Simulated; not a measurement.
# S2Ag2Re2, PBE: a self-consistent calculation at fixed positions

Program: an electronic-structure code (development build), plane waves with its own PAW datasets. The cell is a known structure type with other elements put in, at an estimated volume. It was generated, and needn't be a real material.

## Input

Lengths are in Å, energies in eV and positions fractional. Keys for the starting density, mixing and convergence are left out.

```yaml
crystal:
  lattice:
    - [2.054492, 3.370176, 0.0]
    - [2.054492, -3.370176, 0.0]
    - [0.0, 0.0, -8.086398]
  atoms:
    - { symbol: S, position: [0.8, 0.2, 0.75] }
    - { symbol: S, position: [0.2, 0.8, 0.25] }
    - { symbol: Ag, position: [0.0, 0.0, 0.0] }
    - { symbol: Ag, position: [0.0, 0.0, 0.5] }
    - { symbol: Re, position: [0.46, 0.54, 0.75], spin: 2, spin_axis: [-0.02887, 0.02208, 0.99934] }
    - { symbol: Re, position: [0.54, 0.46, 0.25], spin: 2, spin_axis: [-0.81514, 0.21993, 0.5359] }
kpoints:
  mp_grid: { grid: [5, 5, 3], shift: [0.5, 0.5, 0.5] }
magnetization:
  noncollinear: true
  spin_orbit: false
scf:
  occupations: { method: gaussian, width: 0.0313 }
hamiltonian:
  pseudopotentials: { kind: paw }
  xc: pbe
basis:
  ecutwfc: 420
```

## Result

- Free energy: -38717.0638 eV per cell, -6452.8440 eV per atom (its zero depends on the PAW datasets)
- Energy extrapolated to zero smearing: -38717.0620 eV per cell
- Valence electrons: 80
- k-points at the start of the run: 18
- Spin: spinor wavefunctions
- Total spin moment of the cell: about (0.0, 0.0, 0.1) μB

Electrons near each atom are the smooth valence density's integral over a sphere (radii in Å: S 1.32, Ag 1.40, Re 1.40). The spheres may overlap, only waves up to 11 Å⁻¹ are summed, and the values aren't ionic charges. The spin moments are the program's own, under a smooth weight round each atom that overlaps its neighbours', so an atom can show some of a neighbour's spin and they needn't add up to the total.

| Atom | Electrons | Spin moment (x, y, z), μB |
|---|---|---|
| S 1 | 5.86 | 0.00, 0.00, 0.00 |
| S 2 | 5.86 | 0.00, 0.00, 0.00 |
| Ag 3 | 18.18 | 0.00, 0.00, 0.00 |
| Ag 4 | 18.18 | 0.00, 0.00, 0.00 |
| Re 5 | 13.72 | -0.01, 0.00, 0.01 |
| Re 6 | 13.72 | -0.01, 0.00, 0.01 |

Long-wave Fourier components of the smooth valence density, as its integral over the cell times exp(-iG·r), in electrons:

| h k l | d, Å | Re | Im |
|---|---|---|---|
| 0 0 2 | 4.043 | 1.59 | 0.00 |
| 1 0 0 | 3.509 | 11.2 | 0.00 |
| 0 1 0 | 3.509 | 11.2 | 0.00 |
| 1 -1 0 | 3.370 | 38.5 | 0.00 |
| 0 1 1 | 3.219 | 1.10 | 0.00 |
| 0 1 -1 | 3.219 | -1.10 | 0.00 |
| 1 0 1 | 3.219 | -1.10 | 0.00 |
| 1 0 -1 | 3.219 | 1.10 | 0.00 |
| 1 -1 1 | 3.111 | -11.4 | 0.00 |
| 1 -1 -1 | 3.111 | 11.4 | 0.00 |
| 0 1 2 | 2.650 | 35.3 | 0.00 |
| 0 1 -2 | 2.650 | 35.3 | 0.00 |
| 1 0 2 | 2.650 | 35.3 | 0.00 |
| 1 0 -2 | 2.650 | 35.3 | 0.00 |

This state isn't known to be the ground state.
